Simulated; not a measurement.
# Cs3Se2O8H, PBE: a self-consistent calculation at fixed positions

Program: an electronic-structure code (development build), plane waves with its own PAW datasets. The cell matches entry 2100809 of the Crystallography Open Database, at 1.016 times its volume per atom.

## Input

Lengths are in Å, energies in eV and positions fractional. Keys for the starting density, mixing and convergence are left out.

```yaml
crystal:
  lattice:
    - [5.473844, 3.208082, 0.0]
    - [5.473844, -3.208082, 0.0]
    - [3.242973, 0.0, -7.848598]
  atoms:
    - { symbol: Cs, position: [0.0, 0.0, 0.0] }
    - { symbol: Cs, position: [0.19761, 0.19761, 0.39275] }
    - { symbol: Cs, position: [0.80239, 0.80239, 0.60725] }
    - { symbol: Se, position: [0.42686, 0.42686, 0.76527] }
    - { symbol: Se, position: [0.57314, 0.57314, 0.23473] }
    - { symbol: O, position: [0.6978, 0.27512, 0.30896] }
    - { symbol: O, position: [0.72488, 0.3022, 0.69104] }
    - { symbol: O, position: [0.3022, 0.72488, 0.69104] }
    - { symbol: O, position: [0.27512, 0.6978, 0.30896] }
    - { symbol: O, position: [0.3905, 0.3905, 0.9789] }
    - { symbol: O, position: [0.6095, 0.6095, 0.0211] }
    - { symbol: O, position: [0.28748, 0.28748, 0.7374] }
    - { symbol: O, position: [0.71252, 0.71252, 0.2626] }
    - { symbol: H, position: [0.5, 0.5, 0.0] }
kpoints:
  mp_grid: { grid: [4, 4, 3], shift: [0.0, 0.0, 0.0] }
magnetization:
  spin_polarized: false
scf:
  occupations: { method: fermi_dirac }
  lower_state_search: "off"
hamiltonian:
  pseudopotentials: { kind: paw }
  xc: pbe
basis:
  ecutwfc: 420
```

## Result

- Free energy: -32503.6847 eV per cell, -2321.6918 eV per atom (its zero depends on the PAW datasets)
- Energy extrapolated to zero smearing: -32503.6847 eV per cell
- Valence electrons: 108
- k-points at the start of the run: 17
- Spin: not polarised

Electrons near each atom are the smooth valence density's integral over a sphere (radii in Å: Cs 1.40, Se 1.40, O 0.95, H 0.66). The spheres may overlap, only waves up to 11 Å⁻¹ are summed, and the values aren't ionic charges.

| Atom | Electrons |
|---|---|
| Cs 1 | 6.70 |
| Cs 2 | 6.69 |
| Cs 3 | 6.69 |
| Se 4 | 18.24 |
| Se 5 | 18.24 |
| O 6 | 5.77 |
| O 7 | 5.77 |
| O 8 | 5.77 |
| O 9 | 5.77 |
| O 10 | 5.78 |
| O 11 | 5.78 |
| O 12 | 5.77 |
| O 13 | 5.77 |
| H 14 | 0.71 |

Long-wave Fourier components of the smooth valence density, as its integral over the cell times exp(-iG·r), in electrons:

| h k l | d, Å | Re | Im |
|---|---|---|---|
| 0 0 1 | 7.849 | 1.64 | 0.00 |
| 0 1 0 | 5.418 | -31.5 | 0.00 |
| 1 0 0 | 5.418 | -31.5 | 0.00 |
| 1 1 1 | 5.265 | -18.1 | 0.00 |
| 1 1 0 | 5.059 | 27.5 | 0.00 |
| 0 1 1 | 4.958 | 9.67 | 0.00 |
| 1 0 1 | 4.958 | 9.67 | 0.00 |
| 0 1 -1 | 4.085 | -22.0 | 0.00 |
| 1 0 -1 | 4.085 | -22.0 | 0.00 |
| 0 0 2 | 3.924 | -31.9 | 0.00 |
| 1 1 2 | 3.906 | -17.1 | 0.00 |
| 1 1 -1 | 3.663 | 31.1 | 0.00 |
| 0 1 2 | 3.541 | 32.4 | 0.00 |
| 1 0 2 | 3.541 | 32.4 | 0.00 |

This state isn't known to be the ground state.
